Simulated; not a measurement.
# P2Ag6N8, PBE: a self-consistent calculation at fixed positions

Program: an electronic-structure code (development build), plane waves with its own PAW datasets. The cell is a known structure type with other elements put in, at an estimated volume. It was generated, and needn't be a real material.

## Input

Lengths are in Å, energies in eV and positions fractional. Keys for the starting density, mixing and convergence are left out.

```yaml
crystal:
  lattice:
    - [6.043338, 0.0, 0.0]
    - [0.0, 6.043338, 0.0]
    - [0.0, 0.0, 6.043338]
  atoms:
    - { symbol: P, position: [0.0, 0.0, 0.0] }
    - { symbol: P, position: [0.5, 0.5, 0.5] }
    - { symbol: Ag, position: [0.5, 0.25, 0.0] }
    - { symbol: Ag, position: [0.75, 0.0, 0.5] }
    - { symbol: Ag, position: [0.5, 0.75, 0.0] }
    - { symbol: Ag, position: [0.25, 0.0, 0.5] }
    - { symbol: Ag, position: [0.0, 0.5, 0.25] }
    - { symbol: Ag, position: [0.0, 0.5, 0.75] }
    - { symbol: "N", position: [0.345, 0.345, 0.345] }
    - { symbol: "N", position: [0.845, 0.155, 0.155] }
    - { symbol: "N", position: [0.655, 0.655, 0.345] }
    - { symbol: "N", position: [0.155, 0.845, 0.155] }
    - { symbol: "N", position: [0.345, 0.655, 0.655] }
    - { symbol: "N", position: [0.845, 0.845, 0.845] }
    - { symbol: "N", position: [0.655, 0.345, 0.655] }
    - { symbol: "N", position: [0.155, 0.155, 0.845] }
kpoints:
  mp_grid: { grid: [3, 3, 3], shift: [0.0, 0.0, 0.0] }
magnetization:
  spin_polarized: false
scf:
  occupations: { method: fermi_dirac }
  lower_state_search: "off"
hamiltonian:
  pseudopotentials: { kind: paw }
  xc: pbe
basis:
  ecutwfc: 420
```

## Result

- Free energy: -50115.0754 eV per cell, -3132.1922 eV per atom (its zero depends on the PAW datasets)
- Energy extrapolated to zero smearing: -50114.9738 eV per cell
- Valence electrons: 164
- k-points at the start of the run: 4
- Spin: not polarised

Electrons near each atom are the smooth valence density's integral over a sphere (radii in Å: P 1.39, Ag 1.40, N 1.02). The spheres may overlap, only waves up to 11 Å⁻¹ are summed, and the values aren't ionic charges.

| Atom | Electrons |
|---|---|
| P 1 | 7.95 |
| P 2 | 7.95 |
| Ag 3 | 17.90 |
| Ag 4 | 17.90 |
| Ag 5 | 17.90 |
| Ag 6 | 17.90 |
| Ag 7 | 17.90 |
| Ag 8 | 17.90 |
| N 9 | 4.87 |
| N 10 | 4.87 |
| N 11 | 4.87 |
| N 12 | 4.87 |
| N 13 | 4.87 |
| N 14 | 4.87 |
| N 15 | 4.87 |
| N 16 | 4.87 |

Long-wave Fourier components of the smooth valence density, as its integral over the cell times exp(-iG·r), in electrons:

| h k l | d, Å | Re | Im |
|---|---|---|---|
| 0 1 1 | 4.273 | -14.4 | 0.00 |
| 0 1 -1 | 4.273 | -14.4 | 0.00 |
| 1 0 1 | 4.273 | -14.4 | 0.00 |
| 1 0 -1 | 4.273 | -14.4 | 0.00 |
| 1 1 0 | 4.273 | -14.4 | 0.00 |
| 1 -1 0 | 4.273 | -14.4 | 0.00 |
| 0 0 2 | 3.022 | 18.6 | 0.00 |
| 0 2 0 | 3.022 | 18.6 | 0.00 |
| 2 0 0 | 3.022 | 18.6 | 0.00 |
| 0 1 2 | 2.703 | 46.5 | 0.00 |
| 0 1 -2 | 2.703 | 46.5 | 0.00 |
| 0 2 1 | 2.703 | -46.5 | 0.00 |
| 0 2 -1 | 2.703 | -46.5 | 0.00 |
| 1 0 2 | 2.703 | -46.5 | 0.00 |

This state isn't known to be the ground state.
